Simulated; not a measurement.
# N6Na2Ni2, PBE: a self-consistent calculation at fixed positions

Program: an electronic-structure code (development build), plane waves with its own PAW datasets. The cell is a known structure type with other elements put in, then strained and with its atoms displaced. It was generated, and needn't be a real material.

## Input

Lengths are in Å, energies in eV and positions fractional. Keys for the starting density, mixing and convergence are left out.

```yaml
crystal:
  lattice:
    - [2.969321, 0.002567, 0.005324]
    - [1.480394, -4.991609, 0.031948]
    - [-0.013021, 0.043102, -7.22737]
  atoms:
    - { symbol: "N", position: [0.936391, 0.146233, 0.748096] }
    - { symbol: "N", position: [0.040887, 0.853509, 0.245848] }
    - { symbol: "N", position: [0.64036, 0.754741, 0.935483] }
    - { symbol: "N", position: [0.41481, 0.257021, 0.441607] }
    - { symbol: "N", position: [0.353146, 0.248141, 0.057773] }
    - { symbol: "N", position: [0.628556, 0.7604, 0.55476] }
    - { symbol: Na, position: [0.223489, 0.503835, 0.747251] }
    - { symbol: Na, position: [0.72285, 0.521369, 0.241022] }
    - { symbol: Ni, position: [0.992668, 0.993267, 0.006532] }
    - { symbol: Ni, position: [0.001684, 0.991606, 0.492853] }
kpoints:
  mp_grid: { grid: [6, 4, 3], shift: [0.0, 0.5, 0.0] }
magnetization:
  spin_polarized: false
scf:
  occupations: { method: fermi_dirac }
  lower_state_search: "off"
hamiltonian:
  pseudopotentials: { kind: paw }
  xc: pbe
basis:
  ecutwfc: 420
```

## Result

- Free energy: -16942.4311 eV per cell, -1694.2431 eV per atom (its zero depends on the PAW datasets)
- Energy extrapolated to zero smearing: -16942.3157 eV per cell
- Valence electrons: 84
- k-points at the start of the run: 36
- Spin: not polarised

Electrons near each atom are the smooth valence density's integral over a sphere (radii in Å: N 1.02, Na 1.40, Ni 1.38). The spheres may overlap, only waves up to 11 Å⁻¹ are summed, and the values aren't ionic charges.

| Atom | Electrons |
|---|---|
| N 1 | 4.44 |
| N 2 | 4.58 |
| N 3 | 4.50 |
| N 4 | 4.44 |
| N 5 | 4.47 |
| N 6 | 4.51 |
| Na 7 | 8.65 |
| Na 8 | 8.67 |
| Ni 9 | 18.55 |
| Ni 10 | 18.53 |

Long-wave Fourier components of the smooth valence density, as its integral over the cell times exp(-iG·r), in electrons:

| h k l | d, Å | Re | Im |
|---|---|---|---|
| 0 0 1 | 7.227 | 0.30 | -1.36 |
| 0 1 0 | 4.993 | 21.6 | 2.75 |
| 0 1 -1 | 4.131 | -1.63 | 1.14 |
| 0 1 1 | 4.085 | 1.28 | -1.28 |
| 0 0 2 | 3.614 | 18.2 | -0.87 |
| 0 1 -2 | 2.944 | 36.0 | -0.62 |
| 0 1 2 | 2.911 | 35.5 | 0.83 |
| 1 0 0 | 2.848 | 23.4 | 1.46 |
| 1 1 0 | 2.845 | 21.8 | 2.73 |
| 1 1 -1 | 2.653 | 5.38 | 1.87 |
| 1 0 -1 | 2.649 | -6.70 | -0.55 |
| 1 0 1 | 2.649 | 8.37 | 1.43 |
| 1 1 1 | 2.641 | -7.17 | -2.80 |
| 0 2 0 | 2.496 | 23.9 | 1.13 |

This state isn't known to be the ground state.
